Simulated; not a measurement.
# Cu4S2O10, LDA: a self-consistent calculation at fixed positions

Program: an electronic-structure code (development build), plane waves with its own PAW datasets. The cell is strained, with displaced atoms. It was generated, and needn't be a real material.

## Input

Lengths are in Å, energies in eV and positions fractional. Keys for the starting density, mixing and convergence are left out.

```yaml
crystal:
  lattice:
    - [4.776275, 3.165518, -0.040331]
    - [4.829276, -3.244111, 0.011405]
    - [-0.567202, -3.146951, -6.287453]
  atoms:
    - { symbol: Cu, position: [0.501035, 0.990559, 0.982812], spin: 1.0 }
    - { symbol: Cu, position: [0.004344, 0.515614, 0.00018], spin: 1.0 }
    - { symbol: Cu, position: [0.833079, 0.095518, 0.778824], spin: -1.0 }
    - { symbol: Cu, position: [0.1329, 0.925117, 0.214326], spin: -1.0 }
    - { symbol: S, position: [0.281907, 0.608179, 0.666531] }
    - { symbol: S, position: [0.700257, 0.393623, 0.302014] }
    - { symbol: O, position: [0.499582, 0.711016, 0.78562] }
    - { symbol: O, position: [0.531568, 0.282971, 0.247983] }
    - { symbol: O, position: [0.850607, 0.281746, 0.558342] }
    - { symbol: O, position: [0.158452, 0.707183, 0.463126] }
    - { symbol: O, position: [0.13268, 0.140538, 0.983847] }
    - { symbol: O, position: [0.855977, 0.855043, 0.019858] }
    - { symbol: O, position: [0.418374, 0.283699, 0.742988] }
    - { symbol: O, position: [0.949484, 0.32031, 0.251314] }
    - { symbol: O, position: [0.592043, 0.686274, 0.257577] }
    - { symbol: O, position: [0.047405, 0.647906, 0.753877] }
kpoints:
  mp_grid: { grid: [4, 4, 3], shift: [0.5, 0.0, 0.5] }
magnetization:
  spin_polarized: true
scf:
  occupations: { method: fermi_dirac }
hamiltonian:
  pseudopotentials: { kind: paw }
  xc: lda
total_charge: 1
basis:
  ecutwfc: 420
```

## Result

- Free energy: -33506.3444 eV per cell, -2094.1465 eV per atom (its zero depends on the PAW datasets)
- Energy extrapolated to zero smearing: -33506.2197 eV per cell
- Valence electrons: 147
- k-points at the start of the run: 24
- Spin: collinear
- Total spin moment of the cell: about -0.1 μB

Electrons near each atom are the smooth valence density's integral over a sphere (radii in Å: Cu 1.40, S 1.32, O 0.95). The spheres may overlap, only waves up to 11 Å⁻¹ are summed, and the values aren't ionic charges. The spin moments are the program's own, from other spheres that don't overlap.

| Atom | Electrons | Spin moment, μB |
|---|---|---|
| Cu 1 | 19.03 | 0.01 |
| Cu 2 | 18.82 | 0.01 |
| Cu 3 | 19.03 | -0.03 |
| Cu 4 | 18.92 | -0.05 |
| S 5 | 9.28 | 0.00 |
| S 6 | 9.96 | 0.00 |
| O 7 | 5.61 | 0.00 |
| O 8 | 6.03 | 0.00 |
| O 9 | 5.75 | 0.00 |
| O 10 | 6.21 | 0.00 |
| O 11 | 5.56 | -0.02 |
| O 12 | 5.66 | -0.01 |
| O 13 | 5.69 | 0.00 |
| O 14 | 5.84 | 0.00 |
| O 15 | 5.82 | 0.00 |
| O 16 | 5.74 | 0.00 |

Long-wave Fourier components of the smooth valence density, as its integral over the cell times exp(-iG·r), in electrons:

| h k l | d, Å | Re | Im |
|---|---|---|---|
| 0 0 1 | 6.314 | 39.5 | 2.19 |
| 0 1 0 | 5.053 | 15.7 | -0.12 |
| 1 0 -1 | 4.942 | 16.5 | 4.48 |
| 0 1 1 | 4.824 | 23.9 | 4.26 |
| 1 0 0 | 4.816 | 21.0 | 3.22 |
| 1 1 0 | 4.783 | 7.04 | 1.93 |
| 1 1 -1 | 3.990 | -13.2 | 4.03 |
| 1 1 1 | 3.657 | -56.1 | -4.66 |
| 0 1 -1 | 3.420 | 7.52 | 2.39 |
| 1 0 -2 | 3.353 | 11.0 | 2.53 |
| 1 0 1 | 3.237 | -7.55 | -3.01 |
| 0 1 2 | 3.212 | -6.23 | 7.87 |
| 1 -1 -1 | 3.204 | 19.7 | 7.21 |
| 0 0 2 | 3.157 | -11.5 | 2.17 |

This state isn't known to be the ground state.
